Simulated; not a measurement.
# F6TiRb2K, PBE +U: a self-consistent calculation at fixed positions

Program: an electronic-structure code (development build), plane waves with its own PAW datasets. The cell is strained, with displaced atoms. It was generated, and needn't be a real material.

## Input

Lengths are in Å, energies in eV and positions fractional. Keys for the starting density, mixing and convergence are left out.

```yaml
crystal:
  lattice:
    - [-0.056215, 4.345201, 4.4337]
    - [4.38318, -0.033729, 4.411215]
    - [4.32872, 4.268255, 0.020732]
  atoms:
    - { symbol: F, position: [0.794009, 0.216978, 0.247452] }
    - { symbol: F, position: [0.238177, 0.786228, 0.198726] }
    - { symbol: F, position: [0.201093, 0.775609, 0.805585] }
    - { symbol: F, position: [0.809754, 0.200603, 0.78174] }
    - { symbol: F, position: [0.225853, 0.229823, 0.791084] }
    - { symbol: F, position: [0.764943, 0.78356, 0.224358] }
    - { symbol: Ti, position: [0.979991, 0.008213, 0.020932], spin: 1.0 }
    - { symbol: Rb, position: [0.257609, 0.234686, 0.258815] }
    - { symbol: Rb, position: [0.738355, 0.732496, 0.788502] }
    - { symbol: K, position: [0.498676, 0.493283, 0.50898] }
kpoints:
  mp_grid: { grid: [4, 4, 4], shift: [0.5, 0.0, 0.5] }
magnetization:
  spin_polarized: true
scf:
  occupations: { method: fermi_dirac }
  lower_state_search: "off"
hamiltonian:
  pseudopotentials: { kind: paw }
  xc: pbe
  hubbard:
    projectors: all-electron-ortho-atomic
    sites: [{ species: Ti, l: d, u_eff: 3.3 }]
basis:
  ecutwfc: 420
```

## Result

- Free energy: -15433.5652 eV per cell, -1543.3565 eV per atom (its zero depends on the PAW datasets)
- Energy extrapolated to zero smearing: -15433.5652 eV per cell
- Valence electrons: 81
- k-points at the start of the run: 32
- Spin: collinear
- Total spin moment of the cell: about 1.0 μB

Electrons near each atom are the smooth valence density's integral over a sphere (radii in Å: F 0.96, Ti 1.40, Rb 1.40, K 1.40). The spheres may overlap, only waves up to 11 Å⁻¹ are summed, and the values aren't ionic charges. The spin moments are the program's own, from other spheres that don't overlap.

| Atom | Electrons | Spin moment, μB |
|---|---|---|
| F 1 | 6.76 | 0.01 |
| F 2 | 6.76 | -0.01 |
| F 3 | 6.74 | 0.01 |
| F 4 | 6.80 | -0.01 |
| F 5 | 6.73 | 0.01 |
| F 6 | 6.75 | 0.01 |
| Ti 7 | 12.17 | 0.63 |
| Rb 8 | 7.45 | 0.00 |
| Rb 9 | 7.45 | 0.00 |
| K 10 | 7.99 | 0.00 |

Eigenvalues of the Hubbard occupation matrices (spin up; spin down):

- Ti 7 3d: 0.11 0.11 0.17 0.21 0.99; 0.07 0.10 0.10 0.17 0.20

Long-wave Fourier components of the smooth valence density, as the integral over the cell of the density times exp(-iG·r), in electrons:

| h k l | d, Å | Re | Im |
|---|---|---|---|
| 1 0 0 | 5.110 | 9.90 | 0.69 |
| 0 1 0 | 5.075 | 10.5 | -0.64 |
| 1 1 1 | 5.022 | 6.95 | -0.84 |
| 0 0 1 | 4.990 | 12.0 | -1.31 |
| 1 1 0 | 4.412 | 16.8 | -1.14 |
| 0 1 1 | 4.383 | 17.1 | 0.69 |
| 1 0 1 | 4.322 | 17.9 | 0.07 |
| 1 -1 0 | 3.118 | 12.7 | 3.13 |
| 1 0 -1 | 3.110 | 11.4 | -1.45 |
| 1 2 1 | 3.109 | 10.8 | 2.21 |
| 2 1 1 | 3.103 | 11.3 | 1.47 |
| 0 1 -1 | 3.072 | 11.7 | 5.50 |
| 1 1 2 | 3.039 | 11.4 | -1.43 |
| 2 1 0 | 2.668 | 4.44 | 0.83 |

This state isn't known to be the ground state.
